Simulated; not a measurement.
# Ge2NiMoO6, PBE: a self-consistent calculation at fixed positions

Program: an electronic-structure code (development build), plane waves with its own PAW datasets. The cell is a known structure type with other elements put in, at an estimated volume. It was generated, and needn't be a real material.

## Input

Lengths are in Å, energies in eV and positions fractional. Keys for the starting density, mixing and convergence are left out.

```yaml
crystal:
  lattice:
    - [0.0, 3.654637, 3.654637]
    - [3.654637, 0.0, 3.654637]
    - [3.654637, 3.654637, 0.0]
  atoms:
    - { symbol: Ge, position: [0.25, 0.25, 0.25] }
    - { symbol: Ge, position: [0.75, 0.75, 0.75] }
    - { symbol: Ni, position: [0.0, 0.0, 0.0] }
    - { symbol: Mo, position: [0.5, 0.5, 0.5] }
    - { symbol: O, position: [0.7395, 0.2605, 0.2605] }
    - { symbol: O, position: [0.2605, 0.7395, 0.2605] }
    - { symbol: O, position: [0.2605, 0.7395, 0.7395] }
    - { symbol: O, position: [0.7395, 0.2605, 0.7395] }
    - { symbol: O, position: [0.2605, 0.2605, 0.7395] }
    - { symbol: O, position: [0.7395, 0.7395, 0.2605] }
kpoints:
  mp_grid: { grid: [4, 4, 4], shift: [0.0, 0.0, 0.0] }
magnetization:
  spin_polarized: false
scf:
  occupations: { method: fermi_dirac }
  lower_state_search: "off"
hamiltonian:
  pseudopotentials: { kind: paw }
  xc: pbe
basis:
  ecutwfc: 420
```

## Result

- Free energy: -22781.2144 eV per cell, -2278.1214 eV per atom (its zero depends on the PAW datasets)
- Energy extrapolated to zero smearing: -22781.1298 eV per cell
- Valence electrons: 96
- k-points at the start of the run: 8
- Spin: not polarised

Electrons near each atom are the smooth valence density's integral over a sphere (radii in Å: Ge 1.40, Ni 1.38, Mo 1.40, O 0.95). The spheres may overlap, only waves up to 11 Å⁻¹ are summed, and the values aren't ionic charges.

| Atom | Electrons |
|---|---|
| Ge 1 | 12.29 |
| Ge 2 | 12.29 |
| Ni 3 | 18.98 |
| Mo 4 | 16.33 |
| O 5 | 5.90 |
| O 6 | 5.90 |
| O 7 | 5.90 |
| O 8 | 5.90 |
| O 9 | 5.90 |
| O 10 | 5.90 |

Long-wave Fourier components of the smooth valence density, as its integral over the cell times exp(-iG·r), in electrons:

| h k l | d, Å | Re | Im |
|---|---|---|---|
| 0 0 1 | 4.220 | 3.36 | 0.00 |
| 0 1 0 | 4.220 | 3.36 | 0.00 |
| 1 0 0 | 4.220 | 3.36 | 0.00 |
| 1 1 1 | 4.220 | 3.36 | 0.00 |
| 0 1 1 | 3.655 | 12.7 | 0.00 |
| 1 0 1 | 3.655 | 12.7 | 0.00 |
| 1 1 0 | 3.655 | 12.7 | 0.00 |
| 0 1 -1 | 2.584 | 28.5 | 0.00 |
| 1 0 -1 | 2.584 | 28.5 | 0.00 |
| 1 1 2 | 2.584 | 28.5 | 0.00 |
| 1 2 1 | 2.584 | 28.5 | 0.00 |
| 1 -1 0 | 2.584 | 28.5 | 0.00 |
| 2 1 1 | 2.584 | 28.5 | 0.00 |
| 0 1 2 | 2.204 | 6.63 | 0.00 |

This state isn't known to be the ground state.
